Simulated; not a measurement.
# Cs2SnBr6, BLYP: a self-consistent calculation at fixed positions

Program: an electronic-structure code (development build), plane waves with its own PAW datasets. The cell is a known structure type with other elements put in, at an estimated volume. It was generated, and needn't be a real material.

## Input

Lengths are in Å, energies in eV and positions fractional. Keys for the starting density, mixing and convergence are left out.

```yaml
crystal:
  lattice:
    - [0.0, 5.2964, 5.2964]
    - [5.2964, 0.0, 5.2964]
    - [5.2964, 5.2964, 0.0]
  atoms:
    - { symbol: Cs, position: [0.25, 0.25, 0.25] }
    - { symbol: Cs, position: [0.75, 0.75, 0.75] }
    - { symbol: Sn, position: [0.0, 0.0, 0.0] }
    - { symbol: Br, position: [0.76, 0.24, 0.24] }
    - { symbol: Br, position: [0.24, 0.76, 0.24] }
    - { symbol: Br, position: [0.24, 0.76, 0.76] }
    - { symbol: Br, position: [0.76, 0.24, 0.76] }
    - { symbol: Br, position: [0.24, 0.24, 0.76] }
    - { symbol: Br, position: [0.76, 0.76, 0.24] }
kpoints:
  mp_grid: { grid: [3, 3, 3], shift: [0.0, 0.0, 0.0] }
magnetization:
  spin_polarized: false
scf:
  occupations: { method: gaussian, width: 0.1971 }
  lower_state_search: "off"
hamiltonian:
  pseudopotentials: { kind: paw }
  xc: blyp
basis:
  ecutwfc: 420
```

## Result

- Free energy: -34198.2530 eV per cell, -3799.8059 eV per atom (its zero depends on the PAW datasets)
- Energy extrapolated to zero smearing: -34198.2530 eV per cell
- Valence electrons: 74
- k-points at the start of the run: 4
- Spin: not polarised

Electrons near each atom are the smooth valence density's integral over a sphere (radii in Å: Cs 1.40, Sn 1.40, Br 1.40). The spheres may overlap, only waves up to 11 Å⁻¹ are summed, and the values aren't ionic charges.

| Atom | Electrons |
|---|---|
| Cs 1 | 6.69 |
| Cs 2 | 6.69 |
| Sn 3 | 12.37 |
| Br 4 | 6.14 |
| Br 5 | 6.14 |
| Br 6 | 6.14 |
| Br 7 | 6.14 |
| Br 8 | 6.14 |
| Br 9 | 6.14 |

Long-wave Fourier components of the smooth valence density, as its integral over the cell times exp(-iG·r), in electrons:

| h k l | d, Å | Re | Im |
|---|---|---|---|
| 0 0 1 | 6.116 | 14.0 | 0.00 |
| 0 1 0 | 6.116 | 14.0 | 0.00 |
| 1 0 0 | 6.116 | 14.0 | 0.00 |
| 1 1 1 | 6.116 | 14.0 | 0.00 |
| 0 1 1 | 5.296 | 9.78 | 0.00 |
| 1 0 1 | 5.296 | 9.78 | 0.00 |
| 1 1 0 | 5.296 | 9.78 | 0.00 |
| 0 1 -1 | 3.745 | 10.1 | 0.00 |
| 1 0 -1 | 3.745 | 10.1 | 0.00 |
| 1 1 2 | 3.745 | 10.1 | 0.00 |
| 1 2 1 | 3.745 | 10.1 | 0.00 |
| 1 -1 0 | 3.745 | 10.1 | 0.00 |
| 2 1 1 | 3.745 | 10.1 | 0.00 |
| 1 1 -1 | 3.194 | 8.07 | 0.00 |

This state isn't known to be the ground state.
